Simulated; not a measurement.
# O6B2Er2, PBE: a self-consistent calculation at fixed positions

Program: an electronic-structure code (development build), plane waves with its own PAW datasets. The cell is a known structure type with other elements put in, at an estimated volume. It was generated, and needn't be a real material.

## Input

Lengths are in Å, energies in eV and positions fractional. Keys for the starting density, mixing and convergence are left out.

```yaml
crystal:
  lattice:
    - [2.04205002, 3.5369343, 0.0]
    - [-2.04205002, 3.5369343, 0.0]
    - [0.0, 0.0, 8.52665414]
  atoms:
    - { symbol: O, position: [0.148, 0.148, 0.25] }
    - { symbol: O, position: [0.852, 0.296, 0.75] }
    - { symbol: O, position: [0.704, 0.148, 0.25] }
    - { symbol: O, position: [0.852, 0.852, 0.75] }
    - { symbol: O, position: [0.148, 0.704, 0.25] }
    - { symbol: O, position: [0.296, 0.852, 0.75] }
    - { symbol: B, position: [0.3333, 0.3334, 0.25] }
    - { symbol: B, position: [0.6666, 0.6667, 0.75] }
    - { symbol: Er, position: [0.0, 0.0, 0.0] }
    - { symbol: Er, position: [0.0, 0.0, 0.5] }
kpoints:
  mp_grid: { grid: [5, 5, 2], shift: [0.0, 0.0, 0.5] }
magnetization:
  spin_polarized: true
  magnetic_field: 9.84
scf:
  occupations: { method: fermi_dirac, width: 0.0731 }
hamiltonian:
  pseudopotentials: { kind: paw }
  xc: pbe
basis:
  ecutwfc: 420
```

## Result

- Free energy: -27884.7138 eV per cell, -2788.4714 eV per atom (its zero depends on the PAW datasets)
- Energy extrapolated to zero smearing: -27884.6259 eV per cell
- Valence electrons: 86
- k-points at the start of the run: 9
- Spin: collinear
- Total spin moment of the cell: about 5.1 μB

Electrons near each atom are the smooth valence density's integral over a sphere (radii in Å: O 0.95, B 1.15, Er 1.40). The spheres may overlap, only waves up to 11 Å⁻¹ are summed, and the values aren't ionic charges. The spin moments are the program's own, from other spheres that don't overlap.

| Atom | Electrons | Spin moment, μB |
|---|---|---|
| O 1 | 5.95 | 0.01 |
| O 2 | 5.94 | 0.01 |
| O 3 | 5.94 | 0.01 |
| O 4 | 5.95 | 0.01 |
| O 5 | 5.95 | 0.01 |
| O 6 | 5.95 | 0.01 |
| B 7 | 6.33 | 0.00 |
| B 8 | 6.33 | 0.00 |
| Er 9 | 19.98 | 2.48 |
| Er 10 | 19.98 | 2.48 |

Long-wave Fourier components of the smooth valence density, as its integral over the cell times exp(-iG·r), in electrons:

| h k l | d, Å | Re | Im |
|---|---|---|---|
| 0 0 2 | 4.263 | -0.94 | 0.00 |
| 0 1 0 | 3.537 | 39.2 | 0.00 |
| 1 0 0 | 3.537 | 39.2 | 0.00 |
| 1 1 0 | 3.537 | 39.2 | 0.00 |
| 0 1 1 | 3.267 | -8.53 | 0.00 |
| 0 1 -1 | 3.267 | 8.53 | 0.00 |
| 1 0 1 | 3.267 | -8.53 | 0.00 |
| 1 0 -1 | 3.267 | 8.53 | 0.00 |
| 1 1 1 | 3.267 | 8.53 | 0.00 |
| 1 1 -1 | 3.267 | -8.53 | 0.00 |
| 0 1 2 | 2.722 | 20.9 | 0.00 |
| 0 1 -2 | 2.722 | 20.9 | 0.00 |
| 1 0 2 | 2.722 | 20.9 | 0.00 |
| 1 0 -2 | 2.722 | 20.9 | 0.00 |

This state isn't known to be the ground state. An open f shell has many self-consistent states, and a run often ends in a higher one.
